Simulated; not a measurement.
# TmOs5, r2SCAN: a self-consistent calculation at fixed positions

Program: an electronic-structure code (development build), plane waves with its own PAW datasets. The cell is a known structure type with other elements put in, at an estimated volume. It was generated, and needn't be a real material.

## Input

Lengths are in Å, energies in eV and positions fractional. Keys for the starting density, mixing and convergence are left out.

```yaml
crystal:
  lattice:
    - [0.0, 3.372, 3.372]
    - [3.372, 0.0, 3.372]
    - [3.372, 3.372, 0.0]
  atoms:
    - { symbol: Tm, position: [0.0, 0.0, 0.0] }
    - { symbol: Os, position: [0.625, 0.625, 0.625] }
    - { symbol: Os, position: [0.125, 0.625, 0.625] }
    - { symbol: Os, position: [0.625, 0.625, 0.125] }
    - { symbol: Os, position: [0.625, 0.125, 0.625] }
    - { symbol: Os, position: [0.25, 0.25, 0.25] }
kpoints:
  mp_grid: { grid: [5, 5, 5], shift: [0.0, 0.0, 0.0] }
magnetization:
  spin_polarized: false
scf:
  occupations: { method: fermi_dirac }
  lower_state_search: "off"
hamiltonian:
  pseudopotentials: { kind: paw }
  xc: r2scan
basis:
  ecutwfc: 500
```

## Result

- Free energy: -69902.0794 eV per cell, -11650.3466 eV per atom (its zero depends on the PAW datasets)
- Energy extrapolated to zero smearing: -69901.9414 eV per cell
- Valence electrons: 103
- k-points at the start of the run: 10
- Spin: not polarised

Electrons near each atom are the smooth valence density's integral over a sphere (radii in Å: Tm 1.40, Os 1.40). The spheres may overlap, only waves up to 11 Å⁻¹ are summed, and the values aren't ionic charges.

| Atom | Electrons |
|---|---|
| Tm 1 | 21.82 |
| Os 2 | 16.23 |
| Os 3 | 16.23 |
| Os 4 | 16.23 |
| Os 5 | 16.23 |
| Os 6 | 15.14 |

Long-wave Fourier components of the smooth valence density, as its integral over the cell times exp(-iG·r), in electrons:

| h k l | d, Å | Re | Im |
|---|---|---|---|
| 0 1 0 | 3.894 | 2.13 | 4.68 |
| 1 0 0 | 3.894 | 2.13 | 4.68 |
| 0 0 1 | 3.894 | 2.13 | 4.68 |
| 1 1 1 | 3.894 | 2.13 | -4.68 |
| 1 1 0 | 3.372 | 6.76 | 0.00 |
| 0 1 1 | 3.372 | 6.76 | 0.00 |
| 1 0 1 | 3.372 | 6.76 | 0.00 |
| 0 1 -1 | 2.384 | 20.3 | 0.00 |
| 1 0 -1 | 2.384 | 20.3 | 0.00 |
| 1 2 1 | 2.384 | 20.3 | 0.00 |
| 1 -1 0 | 2.384 | 20.3 | 0.00 |
| 2 1 1 | 2.384 | 20.3 | 0.00 |
| 1 1 2 | 2.384 | 20.3 | 0.00 |
| 0 2 1 | 2.033 | 19.1 | 12.7 |

This state isn't known to be the ground state.
